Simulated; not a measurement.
# Cs2Br6Au, PBE: a self-consistent calculation at fixed positions

Program: an electronic-structure code (development build), plane waves with its own PAW datasets. The cell is a known structure type with other elements put in, then strained and with its atoms displaced. It was generated, and needn't be a real material.

## Input

Lengths are in Å, energies in eV and positions fractional. Keys for the starting density, mixing and convergence are left out.

```yaml
crystal:
  lattice:
    - [-0.061198, 5.155391, 5.228285]
    - [5.588404, -0.291456, 5.458543]
    - [5.496723, 5.293968, -0.199775]
  atoms:
    - { symbol: Cs, position: [0.242831, 0.260661, 0.261474] }
    - { symbol: Cs, position: [0.750538, 0.729962, 0.769806] }
    - { symbol: Br, position: [0.767652, 0.225987, 0.21167] }
    - { symbol: Br, position: [0.21708, 0.757444, 0.239828] }
    - { symbol: Br, position: [0.241699, 0.768192, 0.768937] }
    - { symbol: Br, position: [0.743204, 0.206679, 0.823242] }
    - { symbol: Br, position: [0.223531, 0.205031, 0.774806] }
    - { symbol: Br, position: [0.767836, 0.765785, 0.24208] }
    - { symbol: Au, position: [0.994674, 0.992955, 0.993572] }
kpoints:
  mp_grid: { grid: [3, 3, 3], shift: [0.0, 0.0, 0.0] }
magnetization:
  spin_polarized: false
scf:
  occupations: { method: fermi_dirac }
  lower_state_search: "off"
hamiltonian:
  pseudopotentials: { kind: paw }
  xc: pbe
basis:
  ecutwfc: 420
```

## Result

- Free energy: -41196.8280 eV per cell, -4577.4253 eV per atom (its zero depends on the PAW datasets)
- Energy extrapolated to zero smearing: -41196.7639 eV per cell
- Valence electrons: 79
- k-points at the start of the run: 14
- Spin: not polarised

Electrons near each atom are the smooth valence density's integral over a sphere (radii in Å: Cs 1.40, Br 1.40, Au 1.40). The spheres may overlap, only waves up to 11 Å⁻¹ are summed, and the values aren't ionic charges.

| Atom | Electrons |
|---|---|
| Cs 1 | 6.68 |
| Cs 2 | 6.68 |
| Br 3 | 6.09 |
| Br 4 | 6.07 |
| Br 5 | 6.09 |
| Br 6 | 6.25 |
| Br 7 | 6.14 |
| Br 8 | 6.09 |
| Au 9 | 18.16 |

Long-wave Fourier components of the smooth valence density, as its integral over the cell times exp(-iG·r), in electrons:

| h k l | d, Å | Re | Im |
|---|---|---|---|
| 0 1 0 | 6.543 | 21.1 | 1.20 |
| 0 0 1 | 6.401 | 23.3 | 0.06 |
| 1 0 0 | 6.177 | 20.4 | 0.67 |
| 1 1 1 | 6.085 | 24.3 | 2.28 |
| 0 1 1 | 5.572 | 14.8 | 0.91 |
| 1 1 0 | 5.430 | 14.7 | 1.80 |
| 1 0 1 | 5.356 | 15.0 | 2.92 |
| 0 1 -1 | 3.974 | 16.1 | -2.67 |
| 1 -1 0 | 3.916 | 14.8 | -0.46 |
| 1 2 1 | 3.896 | 15.4 | 1.60 |
| 1 0 -1 | 3.881 | 14.4 | 3.58 |
| 1 1 2 | 3.809 | 15.5 | 1.32 |
| 2 1 1 | 3.671 | 14.6 | 0.05 |
| 0 2 1 | 3.396 | 13.2 | 1.55 |

This state isn't known to be the ground state.
